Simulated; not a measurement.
# Ni2Sn2Yb, r2SCAN: a self-consistent calculation at fixed positions

Program: an electronic-structure code (development build), plane waves with its own PAW datasets. The cell is a known structure type with other elements put in, then strained and with its atoms displaced. It was generated, and needn't be a real material.

## Input

Lengths are in Å, energies in eV and positions fractional. Keys for the starting density, mixing and convergence are left out.

```yaml
crystal:
  lattice:
    - [0.019019, 4.305448, 0.00085]
    - [4.220602, 0.019019, -0.00631]
    - [2.127506, 2.161197, -4.918493]
  atoms:
    - { symbol: Ni, position: [0.720047, 0.282372, 0.511504] }
    - { symbol: Ni, position: [0.187758, 0.793957, 0.496846] }
    - { symbol: Sn, position: [0.421784, 0.421256, 0.197209] }
    - { symbol: Sn, position: [0.575754, 0.59538, 0.770296] }
    - { symbol: Yb, position: [0.020936, 0.009101, 0.963132] }
kpoints:
  mp_grid: { grid: [5, 5, 4], shift: [0.5, 0.5, 0.5] }
magnetization:
  spin_polarized: false
scf:
  occupations: { method: fermi_dirac }
  lower_state_search: standard
hamiltonian:
  pseudopotentials: { kind: paw }
  xc: r2scan
basis:
  ecutwfc: 500
```

## Result

- Free energy: -37571.6218 eV per cell, -7514.3244 eV per atom (its zero depends on the PAW datasets)
- Energy extrapolated to zero smearing: -37571.5346 eV per cell
- Valence electrons: 88
- k-points at the start of the run: 50
- Spin: not polarised

Electrons near each atom are the smooth valence density's integral over a sphere (radii in Å: Ni 1.38, Sn 1.40, Yb 1.40). The spheres may overlap, only waves up to 11 Å⁻¹ are summed, and the values aren't ionic charges.

| Atom | Electrons |
|---|---|
| Ni 1 | 17.81 |
| Ni 2 | 17.70 |
| Sn 3 | 12.96 |
| Sn 4 | 13.13 |
| Yb 5 | 22.09 |

Long-wave Fourier components of the smooth valence density, as its integral over the cell times exp(-iG·r), in electrons:

| h k l | d, Å | Re | Im |
|---|---|---|---|
| 0 0 1 | 4.916 | -7.38 | 6.05 |
| 1 0 0 | 3.944 | 3.93 | -1.74 |
| 1 0 1 | 3.943 | 1.41 | -0.73 |
| 0 1 1 | 3.882 | 4.87 | 2.50 |
| 0 1 0 | 3.874 | 2.88 | -0.45 |
| 1 1 1 | 3.027 | 4.86 | 0.98 |
| 1 -1 0 | 3.001 | 9.30 | -14.0 |
| 1 0 -1 | 2.608 | 16.2 | -6.11 |
| 1 0 2 | 2.607 | 27.1 | 7.77 |
| 0 1 2 | 2.592 | 19.8 | 7.48 |
| 0 1 -1 | 2.585 | 16.5 | -4.45 |
| 1 1 2 | 2.580 | 38.1 | 3.77 |
| 1 1 0 | 2.576 | 47.0 | -1.86 |
| 1 -1 -1 | 2.564 | 39.4 | 8.60 |

This state isn't known to be the ground state.
